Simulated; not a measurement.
# Ge2YbRh2, a composed functional: a self-consistent calculation at fixed positions

Program: an electronic-structure code (development build), plane waves with its own PAW datasets. The cell is a known structure type with other elements put in, then strained and with its atoms displaced. It was generated, and needn't be a real material.

## Input

Lengths are in Å, energies in eV and positions fractional. Keys for the starting density, mixing and convergence are left out.

```yaml
crystal:
  lattice:
    - [-0.068926, 4.143677, 0.06375]
    - [3.990308, -0.068926, -0.015754]
    - [1.980521, 1.957131, -4.974682]
  atoms:
    - { symbol: Ge, position: [0.424097, 0.416471, 0.256638] }
    - { symbol: Ge, position: [0.764801, 0.611382, 0.695241] }
    - { symbol: Yb, position: [0.99668, 0.085554, 0.947593] }
    - { symbol: Rh, position: [0.772009, 0.205408, 0.490913] }
    - { symbol: Rh, position: [0.282399, 0.821383, 0.414885] }
kpoints:
  mp_grid: { grid: [5, 5, 4], shift: [0.5, 0.5, 0.5] }
magnetization:
  spin_polarized: false
scf:
  occupations: { method: fermi_dirac }
  lower_state_search: "off"
hamiltonian:
  pseudopotentials: { kind: paw }
  xc: { exchange: { rpw86: 0.12, b88: 0.88 }, correlation: pbesol }
basis:
  ecutwfc: 420
```

## Result

- Free energy: -35337.8917 eV per cell, -7067.5783 eV per atom (its zero depends on the PAW datasets)
- Energy extrapolated to zero smearing: -35337.8222 eV per cell
- Valence electrons: 86
- k-points at the start of the run: 50
- Spin: not polarised

Electrons near each atom are the smooth valence density's integral over a sphere (radii in Å: Ge 1.40, Yb 1.40, Rh 1.40). The spheres may overlap, only waves up to 11 Å⁻¹ are summed, and the values aren't ionic charges.

| Atom | Electrons |
|---|---|
| Ge 1 | 13.99 |
| Ge 2 | 13.94 |
| Yb 3 | 22.18 |
| Rh 4 | 16.82 |
| Rh 5 | 17.07 |

Long-wave Fourier components of the smooth valence density, as its integral over the cell times exp(-iG·r), in electrons:

| h k l | d, Å | Re | Im |
|---|---|---|---|
| 0 0 1 | 4.997 | -11.7 | -2.15 |
| 1 0 0 | 3.868 | 9.11 | 6.50 |
| 1 0 1 | 3.784 | -2.96 | 12.9 |
| 0 1 1 | 3.713 | 6.19 | -5.07 |
| 0 1 0 | 3.695 | 7.07 | -8.62 |
| 1 -1 0 | 2.922 | 8.80 | 1.97 |
| 1 1 1 | 2.825 | 11.5 | -13.3 |
| 1 0 -1 | 2.636 | 31.6 | -18.4 |
| 0 1 2 | 2.566 | 29.6 | 4.41 |
| 1 0 2 | 2.557 | 31.7 | 8.65 |
| 1 -1 -1 | 2.553 | 23.0 | 3.04 |
| 0 1 -1 | 2.548 | 12.1 | -10.4 |
| 0 0 2 | 2.498 | 9.24 | 13.0 |
| 1 -1 1 | 2.493 | 28.1 | 12.8 |

This state isn't known to be the ground state.
